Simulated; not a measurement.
# Sn2Al2Sr3, a composed functional: a self-consistent calculation at fixed positions

Program: an electronic-structure code (development build), plane waves with its own PAW datasets. The cell is strained, with displaced atoms. It was generated, and needn't be a real material.

## Input

Lengths are in Å, energies in eV and positions fractional. Keys for the starting density, mixing and convergence are left out.

```yaml
crystal:
  lattice:
    - [-0.007404, -0.025521, 4.987653]
    - [4.42956, 0.019832, -0.006687]
    - [2.262444, 9.891419, -2.548262]
  atoms:
    - { symbol: Sn, position: [0.398904, 0.647415, 0.731767] }
    - { symbol: Sn, position: [0.589741, 0.350561, 0.267385] }
    - { symbol: Al, position: [0.471797, 0.138133, 0.850678] }
    - { symbol: Al, position: [0.597851, 0.923549, 0.11104] }
    - { symbol: Sr, position: [0.990582, 0.474865, 0.028724] }
    - { symbol: Sr, position: [0.217045, 0.84787, 0.353029] }
    - { symbol: Sr, position: [0.829894, 0.186246, 0.641175] }
kpoints:
  mp_grid: { grid: [3, 3, 1], shift: [0, 0, 0] }
magnetization:
  spin_polarized: false
scf:
  occupations: { method: fermi_dirac }
hamiltonian:
  pseudopotentials: { kind: paw }
  xc:
    exchange: pbe
    correlation: pbe
    exx: { coeff: 0.441, omega: 0.164 }
basis:
  ecutwfc: 420
```

## Result

The hybrid ran on the mesh above. Its free energy and density were then corrected to a 4×4×2 mesh, by adding the change that a PBE run showed between the two meshes.

- Free energy: -23788.5456 eV per cell, -3398.3637 eV per atom (its zero depends on the PAW datasets)
- Valence electrons: 64
- k-points at the start of the run: 5
- Spin: not polarised

Electrons near each atom are the smooth valence density's integral over a sphere (radii in Å: Sn 1.40, Al 1.40, Sr 1.40). The spheres may overlap, only waves up to 11 Å⁻¹ are summed, and the values aren't ionic charges.

| Atom | Electrons |
|---|---|
| Sn 1 | 12.51 |
| Sn 2 | 12.42 |
| Al 3 | 2.27 |
| Al 4 | 2.07 |
| Sr 5 | 8.02 |
| Sr 6 | 8.02 |
| Sr 7 | 7.99 |

Long-wave Fourier components of the smooth valence density, as its integral over the cell times exp(-iG·r), in electrons:

| h k l | d, Å | Re | Im |
|---|---|---|---|
| 0 0 1 | 9.868 | -1.61 | -1.46 |
| 0 0 2 | 4.934 | -18.9 | -2.81 |
| 1 0 -1 | 4.847 | 0.75 | 1.13 |
| 1 0 0 | 4.824 | -9.62 | -0.32 |
| 0 1 1 | 4.330 | -14.2 | -0.67 |
| 0 1 0 | 4.314 | -10.6 | -2.20 |
| 1 0 -2 | 3.994 | 11.8 | 5.61 |
| 1 0 1 | 3.955 | 7.00 | 1.31 |
| 0 1 2 | 3.689 | -0.43 | 2.14 |
| 0 1 -1 | 3.659 | 0.61 | -0.47 |
| 1 -1 -1 | 3.317 | 21.4 | -0.34 |
| 1 1 0 | 3.307 | 20.3 | -2.31 |
| 0 0 3 | 3.289 | 18.7 | -2.45 |
| 1 -1 -2 | 3.157 | -15.9 | -0.63 |

This state isn't known to be the ground state.
